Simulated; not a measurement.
# KO3TaC, a composed functional: a self-consistent calculation at fixed positions

Program: an electronic-structure code (development build), plane waves with its own PAW datasets. The cell is a crystal's, with a point defect. It was generated, and needn't be a real material.

## Input

Lengths are in Å, energies in eV and positions fractional. Keys for the starting density, mixing and convergence are left out.

```yaml
crystal:
  lattice:
    - [4.003098, -0.078369, 0.0399]
    - [-0.078369, 4.012787, -0.018962]
    - [0.0399, -0.018962, 4.062535]
  atoms:
    - { symbol: K, position: [0.504845, 0.498526, 0.497908] }
    - { symbol: O, position: [0.498604, 0.999398, 0.990411] }
    - { symbol: O, position: [0.00696, 0.503391, 0.997112] }
    - { symbol: O, position: [0.00873, 0.001798, 0.498367] }
    - { symbol: Ta, position: [0.002826, 0.003546, 0.001645] }
    - { symbol: C, position: [0.740443, 0.994695, 0.445307] }
kpoints:
  mp_grid: { grid: [3, 3, 3], shift: [0, 0, 0] }
magnetization:
  spin_polarized: false
scf:
  occupations: { method: gaussian, width: 0.0204 }
hamiltonian:
  pseudopotentials: { kind: paw }
  xc: { exchange: pbesol, correlation: pbesol, exx: { coeff: 0.154 } }
basis:
  ecutwfc: 420
```

## Result

The hybrid ran on the mesh above. Its free energy and density were then corrected to a 5×5×5 mesh, by adding the change that a PBEsol run showed between the two meshes.

- Free energy: -13276.8586 eV per cell, -2212.8098 eV per atom (its zero depends on the PAW datasets)
- Valence electrons: 44
- k-points at the start of the run: 14
- Spin: not polarised

Electrons near each atom are the smooth valence density's integral over a sphere (radii in Å: K 1.40, O 0.95, Ta 1.40, C 1.06). The spheres may overlap, only waves up to 11 Å⁻¹ are summed, and the values aren't ionic charges.

| Atom | Electrons |
|---|---|
| K 1 | 8.16 |
| O 2 | 5.77 |
| O 3 | 5.76 |
| O 4 | 6.39 |
| Ta 5 | 12.14 |
| C 6 | 5.47 |

Long-wave Fourier components of the smooth valence density, as its integral over the cell times exp(-iG·r), in electrons:

| h k l | d, Å | Re | Im |
|---|---|---|---|
| 0 0 1 | 4.062 | 4.96 | -0.84 |
| 0 1 0 | 4.010 | 10.2 | -0.08 |
| 1 0 0 | 4.000 | 6.72 | 2.36 |
| 1 -1 0 | 2.889 | 6.36 | 1.94 |
| 1 0 1 | 2.878 | 7.93 | -2.47 |
| 0 1 -1 | 2.866 | 4.61 | 0.64 |
| 0 1 1 | 2.841 | 4.60 | -0.64 |
| 1 0 -1 | 2.823 | 6.11 | -2.03 |
| 1 1 0 | 2.779 | 5.89 | 1.72 |
| 1 -1 1 | 2.377 | -9.44 | -1.63 |
| 1 -1 -1 | 2.332 | -10.5 | -0.74 |
| 1 1 1 | 2.301 | -9.06 | -1.56 |
| 1 1 -1 | 2.285 | -10.2 | -0.81 |
| 0 0 2 | 2.031 | 16.8 | 1.30 |

This state isn't known to be the ground state.
